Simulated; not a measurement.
# CoN2C2SeS, a composed functional: a self-consistent calculation at fixed positions

Program: an electronic-structure code (development build), plane waves with its own PAW datasets. The cell is a crystal's, with a point defect. It was generated, and needn't be a real material.

## Input

Lengths are in Å, energies in eV and positions fractional. Keys for the starting density, mixing and convergence are left out.

```yaml
crystal:
  lattice:
    - [0.01374, 3.862557, 0.050158]
    - [5.626101, -1.911622, -0.106409]
    - [1.935073, -0.073208, -6.090647]
  atoms:
    - { symbol: Co, position: [0.998115, 0.006041, 0.000423] }
    - { symbol: "N", position: [0.862453, 0.724295, 0.828932] }
    - { symbol: "N", position: [0.130866, 0.265825, 0.167835] }
    - { symbol: C, position: [0.769342, 0.5323, 0.781644] }
    - { symbol: C, position: [0.2337, 0.472503, 0.21956] }
    - { symbol: Se, position: [0.63298, 0.249159, 0.739805] }
    - { symbol: S, position: [0.379501, 0.761702, 0.257468] }
kpoints:
  mp_grid: { grid: [5, 4, 3], shift: [0.0, 0.5, 0.0] }
magnetization:
  spin_polarized: false
scf:
  occupations: { method: fermi_dirac, width: 0.0546 }
  lower_state_search: "off"
hamiltonian:
  pseudopotentials: { kind: paw }
  xc: { exchange: r2scan, correlation: pbesol }
basis:
  ecutwfc: 500
```

## Result

- Free energy: -12801.2001 eV per cell, -1828.7429 eV per atom (its zero depends on the PAW datasets)
- Energy extrapolated to zero smearing: -12801.1667 eV per cell
- Valence electrons: 57
- k-points at the start of the run: 30
- Spin: not polarised

Electrons near each atom are the smooth valence density's integral over a sphere (radii in Å: Co 1.39, N 1.02, C 1.06, Se 1.40, S 1.32). The spheres may overlap, only waves up to 11 Å⁻¹ are summed, and the values aren't ionic charges.

| Atom | Electrons |
|---|---|
| Co 1 | 16.22 |
| N 2 | 5.21 |
| N 3 | 5.02 |
| C 4 | 4.72 |
| C 5 | 4.24 |
| Se 6 | 15.45 |
| S 7 | 5.47 |

Long-wave Fourier components of the smooth valence density, as its integral over the cell times exp(-iG·r), in electrons:

| h k l | d, Å | Re | Im |
|---|---|---|---|
| 0 0 1 | 6.061 | 20.1 | 9.43 |
| 0 1 0 | 5.343 | 8.03 | -9.85 |
| 0 1 1 | 4.840 | 22.2 | -0.49 |
| 1 0 0 | 3.649 | 8.78 | 6.97 |
| 1 -1 0 | 3.615 | 7.54 | -5.20 |
| 0 1 -1 | 3.496 | 4.30 | 0.45 |
| 1 -1 -1 | 3.302 | -3.03 | 7.43 |
| 1 0 1 | 3.248 | -3.70 | -5.83 |
| 0 1 2 | 3.089 | 9.31 | 7.37 |
| 0 0 2 | 3.030 | -8.32 | -1.20 |
| 1 0 -1 | 3.017 | 33.7 | 5.20 |
| 1 -1 1 | 2.939 | 32.3 | -5.16 |
| 0 2 1 | 2.793 | 14.0 | -9.23 |
| 0 2 0 | 2.672 | -2.87 | -1.24 |

This state isn't known to be the ground state.
